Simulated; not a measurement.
# Cr2Se2, LDA with spin-orbit coupling: a self-consistent calculation at fixed positions

Program: an electronic-structure code (development build), plane waves with its own PAW datasets. The cell is a known structure type with other elements put in, then strained and with its atoms displaced. It was generated, and needn't be a real material.

## Input

Lengths are in Å, energies in eV and positions fractional. Keys for the starting density, mixing and convergence are left out.

```yaml
crystal:
  lattice:
    - [2.090898, 3.159089, -0.054727]
    - [2.077186, -3.150217, -0.048163]
    - [1.494233, 0.00946, -6.463396]
  atoms:
    - { symbol: Cr, position: [0.049831, 0.044197, 0.972898], spin: 3, spin_axis: [0.22524, 0.00143, -0.9743] }
    - { symbol: Cr, position: [0.989408, 0.999507, 0.474175], spin: 3, spin_axis: [0.22524, 0.00143, -0.9743] }
    - { symbol: Se, position: [0.351535, 0.735561, 0.761212] }
    - { symbol: Se, position: [0.649828, 0.318264, 0.25451] }
kpoints:
  mp_grid: { grid: [5, 5, 3], shift: [0.0, 0.5, 0.0] }
magnetization:
  noncollinear: true
  spin_orbit: true
scf:
  occupations: { method: fermi_dirac, width: 0.0225 }
hamiltonian:
  pseudopotentials: { kind: paw_fr }
  xc: lda
basis:
  ecutwfc: 420
```

## Result

- Free energy: -17412.4273 eV per cell, -4353.1068 eV per atom (its zero depends on the PAW datasets)
- Energy extrapolated to zero smearing: -17412.4259 eV per cell
- Valence electrons: 60
- k-points at the start of the run: 75
- Spin: spinor wavefunctions
- Total spin moment of the cell: about (7.3, -2.0, -1.9) μB

Electrons near each atom are the smooth valence density's integral over a sphere (radii in Å: Cr 1.40, Se 1.40). The spheres may overlap, only waves up to 11 Å⁻¹ are summed, and the values aren't ionic charges. The spin moments are the program's own, under a smooth weight round each atom that overlaps its neighbours', so an atom can show some of a neighbour's spin and they needn't add up to the total.

| Atom | Electrons | Spin moment (x, y, z), μB |
|---|---|---|
| Cr 1 | 13.05 | 3.21, -0.24, -0.68 |
| Cr 2 | 13.06 | 2.85, -1.44, -0.94 |
| Se 3 | 15.14 | 0.03, 0.00, -0.01 |
| Se 4 | 15.08 | 0.02, -0.01, -0.01 |

Long-wave Fourier components of the smooth valence density, as the integral over the cell of the density times exp(-iG·r), in electrons:

| h k l | d, Å | Re | Im |
|---|---|---|---|
| 0 0 1 | 6.425 | 0.60 | 0.07 |
| 1 0 0 | 3.407 | 5.75 | -2.40 |
| 0 1 0 | 3.395 | 13.8 | -1.73 |
| 1 0 1 | 3.313 | 18.5 | -4.67 |
| 0 1 1 | 3.300 | -21.8 | 2.18 |
| 0 0 2 | 3.212 | -4.18 | 8.69 |
| 1 -1 0 | 3.155 | 5.40 | -2.04 |
| 1 -1 1 | 2.834 | -16.3 | -2.74 |
| 1 -1 -1 | 2.829 | 15.5 | 2.43 |
| 1 0 -1 | 2.777 | -17.9 | -4.09 |
| 0 1 -1 | 2.772 | 18.9 | -4.78 |
| 1 0 2 | 2.631 | 28.8 | 2.24 |
| 0 1 2 | 2.622 | 20.8 | 2.18 |
| 1 -1 2 | 2.253 | 24.5 | 5.80 |

This state isn't known to be the ground state.
